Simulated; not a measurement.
# F6SiBa, PBE: a self-consistent calculation at fixed positions

Program: an electronic-structure code (development build), plane waves with its own PAW datasets. The cell is a slab in vacuum. It was generated, and needn't be a real material.

## Input

Lengths are in Å, energies in eV and positions fractional. Keys for the starting density, mixing and convergence are left out.

```yaml
crystal:
  lattice:
    - [5.017987, 0.0, 0.0]
    - [-0.700032, -4.762315, 0.0]
    - [0.0, 0.0, 11.898728]
  atoms:
    - { symbol: F, position: [0.153433, 0.123937, 0.283589] }
    - { symbol: F, position: [0.232615, 0.904429, 0.033005] }
    - { symbol: F, position: [0.915745, 0.229162, 0.031727] }
    - { symbol: F, position: [0.623603, 0.588573, 0.340409] }
    - { symbol: F, position: [0.994314, 0.656696, 0.22085] }
    - { symbol: F, position: [0.671774, 0.972287, 0.221678] }
    - { symbol: Si, position: [0.887044, 0.861661, 0.315222] }
    - { symbol: Ba, position: [0.463524, 0.446074, 0.126372] }
kpoints:
  mp_grid: { grid: [4, 4, 1], shift: [0.5, 0.5, 0.0] }
magnetization:
  spin_polarized: false
scf:
  occupations: { method: fermi_dirac }
  lower_state_search: "off"
hamiltonian:
  pseudopotentials: { kind: paw }
  xc: pbe
basis:
  ecutwfc: 420
```

## Result

- Free energy: -11439.5021 eV per cell, -1429.9378 eV per atom (its zero depends on the PAW datasets)
- Energy extrapolated to zero smearing: -11439.3709 eV per cell
- Valence electrons: 56
- k-points at the start of the run: 8
- Spin: not polarised

Electrons near each atom are the smooth valence density's integral over a sphere (radii in Å: F 0.96, Si 1.40, Ba 1.40). The spheres may overlap, only waves up to 11 Å⁻¹ are summed, and the values aren't ionic charges.

| Atom | Electrons |
|---|---|
| F 1 | 6.71 |
| F 2 | 6.53 |
| F 3 | 6.52 |
| F 4 | 6.72 |
| F 5 | 6.80 |
| F 6 | 6.77 |
| Si 7 | 5.92 |
| Ba 8 | 7.27 |

Long-wave Fourier components of the smooth valence density, as the integral over the cell of the density times exp(-iG·r), in electrons:

| h k l | d, Å | Re | Im |
|---|---|---|---|
| 0 0 1 | 11.899 | 16.0 | -38.6 |
| 0 0 2 | 5.949 | -10.8 | -6.49 |
| 1 0 0 | 4.965 | 4.37 | 1.88 |
| 0 1 0 | 4.762 | 3.70 | 2.07 |
| 1 0 1 | 4.582 | 7.90 | -6.24 |
| 1 0 -1 | 4.582 | 0.06 | -3.31 |
| 0 1 1 | 4.421 | 8.40 | -5.27 |
| 0 1 -1 | 4.421 | 0.11 | -3.23 |
| 0 0 3 | 3.966 | 11.2 | 4.61 |
| 1 0 2 | 3.812 | -2.40 | -6.26 |
| 1 0 -2 | 3.812 | 3.43 | -5.42 |
| 0 1 2 | 3.718 | -1.69 | -7.20 |
| 0 1 -2 | 3.718 | 2.89 | -5.34 |
| 1 -1 0 | 3.717 | 7.54 | -2.33 |

This state isn't known to be the ground state.
